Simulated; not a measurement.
# Br8Pa2, a composed functional: a self-consistent calculation at fixed positions

Program: an electronic-structure code (development build), plane waves with its own PAW datasets. The cell matches entry 1527192 of the Crystallography Open Database, at 1.047 times its volume per atom.

## Input

Lengths are in Å, energies in eV and positions fractional. Keys for the starting density, mixing and convergence are left out.

```yaml
crystal:
  lattice:
    - [-4.48058583, 4.48058583, 4.04034694]
    - [4.48058583, -4.48058583, 4.04034694]
    - [4.48058583, 4.48058583, -4.04034694]
  atoms:
    - { symbol: Br, position: [0.361, 0.804, 0.557] }
    - { symbol: Br, position: [0.804, 0.747, 0.443] }
    - { symbol: Br, position: [0.747, 0.804, 0.943] }
    - { symbol: Br, position: [0.804, 0.361, 0.057] }
    - { symbol: Br, position: [0.639, 0.196, 0.443] }
    - { symbol: Br, position: [0.196, 0.639, 0.943] }
    - { symbol: Br, position: [0.253, 0.196, 0.057] }
    - { symbol: Br, position: [0.196, 0.253, 0.557] }
    - { symbol: Pa, position: [0.125, 0.875, 0.25] }
    - { symbol: Pa, position: [0.875, 0.125, 0.75] }
kpoints:
  mp_grid: { grid: [3, 3, 3], shift: [0.5, 0.5, 0.5] }
magnetization:
  spin_polarized: false
scf:
  occupations: { method: fermi_dirac }
  lower_state_search: "off"
hamiltonian:
  pseudopotentials: { kind: paw }
  xc: { exchange: { slater: 0.34, pbe: 0.66 }, correlation: pbesol }
basis:
  ecutwfc: 420
```

## Result

- Free energy: -48989.6548 eV per cell, -4898.9655 eV per atom (its zero depends on the PAW datasets)
- Energy extrapolated to zero smearing: -48989.3495 eV per cell
- Valence electrons: 82
- k-points at the start of the run: 6
- Spin: not polarised

Electrons near each atom are the smooth valence density's integral over a sphere (radii in Å: Br 1.40, Pa 1.40). The spheres may overlap, only waves up to 11 Å⁻¹ are summed, and the values aren't ionic charges.

| Atom | Electrons |
|---|---|
| Br 1 | 6.09 |
| Br 2 | 6.09 |
| Br 3 | 6.09 |
| Br 4 | 6.09 |
| Br 5 | 6.09 |
| Br 6 | 6.09 |
| Br 7 | 6.09 |
| Br 8 | 6.09 |
| Pa 9 | 9.62 |
| Pa 10 | 9.62 |

Long-wave Fourier components of the smooth valence density, as its integral over the cell times exp(-iG·r), in electrons:

| h k l | d, Å | Re | Im |
|---|---|---|---|
| 0 1 0 | 6.001 | 13.6 | 0.00 |
| 0 1 -1 | 6.001 | -13.6 | 0.00 |
| 1 0 0 | 6.001 | 13.6 | 0.00 |
| 1 0 -1 | 6.001 | 13.6 | 0.00 |
| 1 -1 1 | 4.481 | -19.9 | 0.00 |
| 1 -1 -1 | 4.481 | 19.9 | 0.00 |
| 0 1 1 | 3.590 | -0.11 | 0.00 |
| 0 1 -2 | 3.590 | 0.11 | 0.00 |
| 1 0 1 | 3.590 | 0.11 | 0.00 |
| 1 0 -2 | 3.590 | 0.11 | 0.00 |
| 1 -2 0 | 3.590 | 0.11 | 0.00 |
| 1 -2 1 | 3.590 | 0.11 | 0.00 |
| 2 -1 0 | 3.590 | 0.11 | 0.00 |
| 2 -1 -1 | 3.590 | -0.11 | 0.00 |

This state isn't known to be the ground state.
